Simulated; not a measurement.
# Sc3OsC4, PBE with spin-orbit coupling: a self-consistent calculation at fixed positions

Program: an electronic-structure code (development build), plane waves with its own PAW datasets. The cell is strained, with displaced atoms. It was generated, and needn't be a real material.

## Input

Lengths are in Å, energies in eV and positions fractional. Keys for the starting density, mixing and convergence are left out.

```yaml
crystal:
  lattice:
    - [0.078046, 4.463648, -0.258134]
    - [3.387806, 0.057969, 0.009646]
    - [1.715014, 2.616857, -6.652237]
  atoms:
    - { symbol: Sc, position: [0.490529, 0.992167, 0.000317] }
    - { symbol: Sc, position: [0.18817, 0.196946, 0.621983] }
    - { symbol: Sc, position: [0.804692, 0.815534, 0.386023] }
    - { symbol: Os, position: [0.995555, 0.49613, 0.001748], spin: 2, spin_axis: [0.23329, 0.35597, -0.90491] }
    - { symbol: C, position: [0.533571, 0.37378, 0.258879] }
    - { symbol: C, position: [0.214681, 0.378263, 0.254041] }
    - { symbol: C, position: [0.463129, 0.628283, 0.743875] }
    - { symbol: C, position: [0.786256, 0.63183, 0.742775] }
kpoints:
  mp_grid: { grid: [5, 6, 3], shift: [0.5, 0.5, 0.0] }
magnetization:
  noncollinear: true
  spin_orbit: true
scf:
  occupations: { method: fermi_dirac }
hamiltonian:
  pseudopotentials: { kind: paw_fr }
  xc: pbe
basis:
  ecutwfc: 420
```

## Result

- Free energy: -18827.8657 eV per cell, -2353.4832 eV per atom (its zero depends on the PAW datasets)
- Energy extrapolated to zero smearing: -18827.8186 eV per cell
- Valence electrons: 65
- k-points at the start of the run: 90
- Spin: spinor wavefunctions, with every site's spin moment under 0.01 μB

Electrons near each atom are the smooth valence density's integral over a sphere (radii in Å: Sc 1.40, Os 1.40, C 1.06). The spheres may overlap, only waves up to 11 Å⁻¹ are summed, and the values aren't ionic charges.

| Atom | Electrons |
|---|---|
| Sc 1 | 9.89 |
| Sc 2 | 9.75 |
| Sc 3 | 9.74 |
| Os 4 | 15.00 |
| C 5 | 4.10 |
| C 6 | 4.05 |
| C 7 | 4.11 |
| C 8 | 4.06 |

Long-wave Fourier components of the smooth valence density, as its integral over the cell times exp(-iG·r), in electrons:

| h k l | d, Å | Re | Im |
|---|---|---|---|
| 0 0 1 | 6.496 | 8.95 | 0.18 |
| 1 0 1 | 4.354 | 5.48 | -0.33 |
| 1 0 0 | 4.065 | 4.99 | -0.09 |
| 1 0 2 | 3.291 | -5.17 | -0.02 |
| 0 1 0 | 3.284 | -5.25 | 0.04 |
| 0 1 1 | 3.270 | -5.15 | 0.01 |
| 0 0 2 | 3.248 | 7.67 | -0.32 |
| 1 0 -1 | 2.940 | -4.88 | -0.65 |
| 1 1 1 | 2.740 | 2.22 | -1.53 |
| 0 1 -1 | 2.679 | -6.19 | 0.05 |
| 0 1 2 | 2.657 | -6.00 | 1.05 |
| 1 -1 0 | 2.648 | 2.13 | 0.72 |
| 1 1 2 | 2.583 | -21.5 | -0.27 |
| 1 -1 1 | 2.518 | -20.8 | -0.17 |

This state isn't known to be the ground state.
